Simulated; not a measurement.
# S4Cs2Fe2, a composed functional: a self-consistent calculation at fixed positions

Program: an electronic-structure code (development build), plane waves with its own PAW datasets. The cell is disordered. It was generated, and needn't be a real material.

## Input

Lengths are in Å, energies in eV and positions fractional. Keys for the starting density, mixing and convergence are left out.

```yaml
crystal:
  lattice:
    - [7.193804, 0.729706, 1.050819]
    - [0.239928, 5.660325, 0.481988]
    - [0.684325, -0.368736, 5.866741]
  atoms:
    - { symbol: S, position: [0.288114, 0.903952, 0.395494] }
    - { symbol: S, position: [0.063931, 0.524118, 0.621057] }
    - { symbol: Cs, position: [0.444143, 0.38226, 0.160078] }
    - { symbol: Cs, position: [0.11084, 0.966623, 0.942178] }
    - { symbol: Fe, position: [0.882675, 0.511025, 0.153833] }
    - { symbol: Fe, position: [0.731046, 0.837328, 0.741343] }
    - { symbol: S, position: [0.63007, 0.864264, 0.347351] }
    - { symbol: S, position: [0.788674, 0.179147, 0.44359] }
kpoints:
  mp_grid: { grid: [3, 3, 3], shift: [0.5, 0.5, 0.5] }
magnetization:
  spin_polarized: false
scf:
  occupations: { method: fermi_dirac }
  lower_state_search: "off"
hamiltonian:
  pseudopotentials: { kind: paw }
  xc:
    exchange: { pbe: { weight: 1.0, kappa: 0.786, mu: 0.1507 } }
    correlation: lda
basis:
  ecutwfc: 420
```

## Result

- Free energy: -23912.0038 eV per cell, -2989.0005 eV per atom (its zero depends on the PAW datasets)
- Energy extrapolated to zero smearing: -23911.6809 eV per cell
- Valence electrons: 74
- k-points at the start of the run: 14
- Spin: not polarised

Electrons near each atom are the smooth valence density's integral over a sphere (radii in Å: S 1.32, Cs 1.40, Fe 1.40). The spheres may overlap, only waves up to 11 Å⁻¹ are summed, and the values aren't ionic charges.

| Atom | Electrons |
|---|---|
| S 1 | 5.17 |
| S 2 | 5.03 |
| Cs 3 | 6.73 |
| Cs 4 | 6.74 |
| Fe 5 | 15.04 |
| Fe 6 | 15.00 |
| S 7 | 5.15 |
| S 8 | 5.15 |

Long-wave Fourier components of the smooth valence density, as its integral over the cell times exp(-iG·r), in electrons:

| h k l | d, Å | Re | Im |
|---|---|---|---|
| 1 0 0 | 6.993 | 9.40 | 19.4 |
| 0 0 1 | 5.729 | 1.99 | -5.85 |
| 0 1 0 | 5.618 | -0.96 | 13.0 |
| 1 0 1 | 5.098 | 2.00 | 0.74 |
| 1 1 0 | 4.744 | -17.9 | -1.65 |
| 1 -1 0 | 4.088 | -0.62 | -2.49 |
| 0 1 -1 | 4.036 | 3.32 | -16.3 |
| 0 1 1 | 3.988 | -19.3 | 13.4 |
| 1 1 1 | 3.978 | -11.4 | -9.00 |
| 1 0 -1 | 3.973 | 9.07 | -0.68 |
| 1 -1 1 | 3.601 | -8.22 | 2.36 |
| 2 0 0 | 3.496 | -11.0 | 5.55 |
| 1 1 -1 | 3.398 | 9.90 | 0.77 |
| 2 0 1 | 3.383 | 23.4 | -4.75 |

This state isn't known to be the ground state.
